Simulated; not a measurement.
# I6RuSn, PBE with spin-orbit coupling: a self-consistent calculation at fixed positions

Program: an electronic-structure code (development build), plane waves with its own PAW datasets. The cell is a known structure type with other elements put in, at an estimated volume. It was generated, and needn't be a real material.

## Input

Lengths are in Å, energies in eV and positions fractional. Keys for the starting density, mixing and convergence are left out.

```yaml
crystal:
  lattice:
    - [7.487021, 0.0, 0.0]
    - [-3.743511, 6.483953, 0.0]
    - [0.0, -4.322631, 6.672846]
  atoms:
    - { symbol: I, position: [0.421, 0.23, 0.249] }
    - { symbol: I, position: [0.019, 0.44, 0.249] }
    - { symbol: I, position: [0.809, 0.828, 0.249] }
    - { symbol: I, position: [0.579, 0.77, 0.751] }
    - { symbol: I, position: [0.981, 0.56, 0.751] }
    - { symbol: I, position: [0.191, 0.172, 0.751] }
    - { symbol: Ru, position: [0.5, 0.0, 0.5], spin: 2, spin_axis: [0.0, -0.54369, 0.83929] }
    - { symbol: Sn, position: [0.0, 0.0, 0.0] }
kpoints:
  mp_grid: { grid: [3, 4, 3], shift: [0.5, 0.0, 0.0] }
magnetization:
  noncollinear: true
  spin_orbit: true
scf:
  occupations: { method: fermi_dirac, width: 0.0256 }
hamiltonian:
  pseudopotentials: { kind: paw_fr }
  xc: pbe
basis:
  ecutwfc: 420
```

## Result

- Free energy: -56999.9407 eV per cell, -7124.9926 eV per atom (its zero depends on the PAW datasets)
- Energy extrapolated to zero smearing: -56999.9335 eV per cell
- Valence electrons: 132
- k-points at the start of the run: 19
- Spin: spinor wavefunctions
- Total spin moment of the cell: about (0.5, -0.5, 3.7) μB

Electrons near each atom are the smooth valence density's integral over a sphere (radii in Å: I 1.40, Ru 1.40, Sn 1.40). The spheres may overlap, only waves up to 11 Å⁻¹ are summed, and the values aren't ionic charges. The spin moments are the program's own, under a smooth weight round each atom that overlaps its neighbours', so an atom can show some of a neighbour's spin and they needn't add up to the total.

| Atom | Electrons | Spin moment (x, y, z), μB |
|---|---|---|
| I 1 | 15.05 | 0.01, 0.00, 0.05 |
| I 2 | 15.05 | 0.01, 0.00, 0.06 |
| I 3 | 15.05 | 0.01, -0.01, 0.05 |
| I 4 | 15.05 | 0.01, 0.00, 0.05 |
| I 5 | 15.05 | 0.01, 0.00, 0.06 |
| I 6 | 15.05 | 0.01, -0.01, 0.05 |
| Ru 7 | 14.27 | 0.31, -0.30, 2.44 |
| Sn 8 | 12.15 | 0.00, 0.00, 0.00 |

Long-wave Fourier components of the smooth valence density, as its integral over the cell times exp(-iG·r), in electrons:

| h k l | d, Å | Re | Im |
|---|---|---|---|
| 0 0 1 | 6.673 | -1.37 | 0.00 |
| 1 -1 0 | 6.168 | 12.1 | 0.00 |
| 0 1 -1 | 6.168 | 12.1 | 0.00 |
| 1 0 0 | 6.168 | 12.0 | 0.00 |
| 0 1 0 | 5.442 | 15.2 | 0.00 |
| 1 -1 1 | 5.442 | 15.2 | 0.00 |
| 1 0 -1 | 5.442 | 15.2 | 0.00 |
| 1 -1 -1 | 3.962 | 29.6 | 0.00 |
| 1 0 1 | 3.962 | 29.6 | 0.00 |
| 0 1 -2 | 3.962 | 29.6 | 0.00 |
| 1 -2 1 | 3.744 | -11.0 | 0.00 |
| 1 1 -1 | 3.744 | -11.0 | 0.00 |
| 2 -1 0 | 3.744 | -11.0 | 0.00 |
| 0 1 1 | 3.407 | -12.6 | 0.00 |

This state isn't known to be the ground state.
